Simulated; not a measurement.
# F6Ru2, a composed functional: a self-consistent calculation at fixed positions

Program: an electronic-structure code (development build), plane waves with its own PAW datasets. The cell is a known structure type with other elements put in, at an estimated volume. It was generated, and needn't be a real material.

## Input

Lengths are in Å, energies in eV and positions fractional. Keys for the starting density, mixing and convergence are left out.

```yaml
crystal:
  lattice:
    - [1.31738933, -4.12171407, 0.0]
    - [0.0, 2.27138821, -3.68304445]
    - [5.78910875, 4.12171407, 0.0]
  atoms:
    - { symbol: F, position: [0.8333, 0.75, 0.75] }
    - { symbol: F, position: [0.25, 0.3333, 0.75] }
    - { symbol: F, position: [0.6667, 0.1667, 0.75] }
    - { symbol: F, position: [0.1667, 0.25, 0.25] }
    - { symbol: F, position: [0.75, 0.6667, 0.25] }
    - { symbol: F, position: [0.3333, 0.8333, 0.25] }
    - { symbol: Ru, position: [0.0, 0.0, 0.0] }
    - { symbol: Ru, position: [0.5, 0.5, 0.5] }
kpoints:
  mp_grid: { grid: [5, 5, 3], shift: [0.0, 0.0, 0.5] }
magnetization:
  spin_polarized: false
scf:
  occupations: { method: fermi_dirac }
  lower_state_search: "off"
hamiltonian:
  pseudopotentials: { kind: paw }
  xc: { exchange: slater, correlation: pbe }
basis:
  ecutwfc: 420
```

## Result

- Free energy: -16113.1063 eV per cell, -2014.1383 eV per atom (its zero depends on the PAW datasets)
- Energy extrapolated to zero smearing: -16112.9125 eV per cell
- Valence electrons: 74
- k-points at the start of the run: 24
- Spin: not polarised

Electrons near each atom are the smooth valence density's integral over a sphere (radii in Å: F 0.96, Ru 1.40). The spheres may overlap, only waves up to 11 Å⁻¹ are summed, and the values aren't ionic charges.

| Atom | Electrons |
|---|---|
| F 1 | 6.62 |
| F 2 | 6.62 |
| F 3 | 6.62 |
| F 4 | 6.62 |
| F 5 | 6.62 |
| F 6 | 6.62 |
| Ru 7 | 14.71 |
| Ru 8 | 14.71 |

Long-wave Fourier components of the smooth valence density, as its integral over the cell times exp(-iG·r), in electrons:

| h k l | d, Å | Re | Im |
|---|---|---|---|
| 1 -1 0 | 3.508 | 29.6 | 0.00 |
| 0 1 1 | 3.508 | 29.6 | 0.00 |
| 1 0 -1 | 3.508 | 29.6 | 0.00 |
| 0 0 2 | 3.326 | -13.6 | 0.00 |
| 1 0 1 | 2.996 | 10.9 | 0.00 |
| 1 -1 -2 | 2.996 | 10.9 | 0.00 |
| 0 1 -1 | 2.996 | 10.9 | 0.00 |
| 2 -1 -1 | 2.164 | 2.57 | 0.00 |
| 1 1 0 | 2.164 | 2.57 | 0.00 |
| 1 -2 -1 | 2.164 | 2.57 | 0.00 |
| 0 1 3 | 2.077 | 6.67 | 0.00 |
| 1 0 -3 | 2.077 | 6.67 | 0.00 |
| 1 -1 2 | 2.077 | 6.67 | 0.00 |
| 1 1 -1 | 2.058 | 15.0 | 0.00 |

This state isn't known to be the ground state.
